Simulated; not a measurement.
# Eu2Os2Ni10, RPBE: a self-consistent calculation at fixed positions

Program: an electronic-structure code (development build), plane waves with its own PAW datasets. The cell is a known structure type with other elements put in, at an estimated volume. It was generated, and needn't be a real material.

## Input

Lengths are in Å, energies in eV and positions fractional. Keys for the starting density, mixing and convergence are left out.

```yaml
crystal:
  lattice:
    - [4.680054, 0.0, 0.0]
    - [-2.340027, 4.053051, 0.0]
    - [-2.340027, 1.351017, 9.480369]
  atoms:
    - { symbol: Eu, position: [0.0, 0.0, 0.0] }
    - { symbol: Eu, position: [0.5, 0.5, 0.5] }
    - { symbol: Os, position: [0.11026, 0.88974, 0.33078] }
    - { symbol: Os, position: [0.88974, 0.11026, 0.66922] }
    - { symbol: Ni, position: [0.33355, 0.66645, 0.00065] }
    - { symbol: Ni, position: [0.66645, 0.33355, 0.99935] }
    - { symbol: Ni, position: [0.19824, 0.80176, 0.59472] }
    - { symbol: Ni, position: [0.80176, 0.19824, 0.40528] }
    - { symbol: Ni, position: [0.56701, 0.43299, 0.20406] }
    - { symbol: Ni, position: [0.56701, 0.92996, 0.20406] }
    - { symbol: Ni, position: [0.07004, 0.43299, 0.20406] }
    - { symbol: Ni, position: [0.43299, 0.56701, 0.79594] }
    - { symbol: Ni, position: [0.92996, 0.56701, 0.79594] }
    - { symbol: Ni, position: [0.43299, 0.07004, 0.79594] }
kpoints:
  mp_grid: { grid: [5, 5, 2], shift: [0.5, 0.5, 0.5] }
magnetization:
  spin_polarized: false
scf:
  occupations: { method: fermi_dirac }
  lower_state_search: "off"
hamiltonian:
  pseudopotentials: { kind: paw }
  xc: rpbe
basis:
  ecutwfc: 420
```

## Result

- Free energy: -98783.8829 eV per cell, -7055.9916 eV per atom (its zero depends on the PAW datasets)
- Energy extrapolated to zero smearing: -98782.8978 eV per cell
- Valence electrons: 246
- k-points at the start of the run: 15
- Spin: not polarised

Electrons near each atom are the smooth valence density's integral over a sphere (radii in Å: Eu 1.40, Os 1.40, Ni 1.38). The spheres may overlap, only waves up to 11 Å⁻¹ are summed, and the values aren't ionic charges.

| Atom | Electrons |
|---|---|
| Eu 1 | 15.05 |
| Eu 2 | 14.87 |
| Os 3 | 14.77 |
| Os 4 | 14.77 |
| Ni 5 | 18.10 |
| Ni 6 | 18.10 |
| Ni 7 | 17.91 |
| Ni 8 | 17.91 |
| Ni 9 | 18.15 |
| Ni 10 | 18.15 |
| Ni 11 | 18.15 |
| Ni 12 | 18.15 |
| Ni 13 | 18.15 |
| Ni 14 | 18.15 |

Long-wave Fourier components of the smooth valence density, as its integral over the cell times exp(-iG·r), in electrons:

| h k l | d, Å | Re | Im |
|---|---|---|---|
| 0 0 1 | 9.480 | 21.2 | 0.00 |
| 0 0 2 | 4.740 | -23.3 | 0.00 |
| 1 0 0 | 4.013 | -15.9 | 0.00 |
| 1 -1 -1 | 4.013 | -15.9 | 0.00 |
| 0 1 0 | 4.013 | -15.9 | 0.00 |
| 1 0 -1 | 3.898 | -30.6 | 0.00 |
| 1 -1 0 | 3.898 | -30.6 | 0.00 |
| 0 1 1 | 3.898 | -30.6 | 0.00 |
| 1 0 1 | 3.521 | -1.26 | 0.00 |
| 1 -1 -2 | 3.521 | -1.26 | 0.00 |
| 0 1 -1 | 3.521 | -1.26 | 0.00 |
| 1 0 -2 | 3.301 | 11.4 | 0.00 |
| 1 -1 1 | 3.301 | 11.4 | 0.00 |
| 0 1 2 | 3.301 | 11.4 | 0.00 |

This state isn't known to be the ground state.
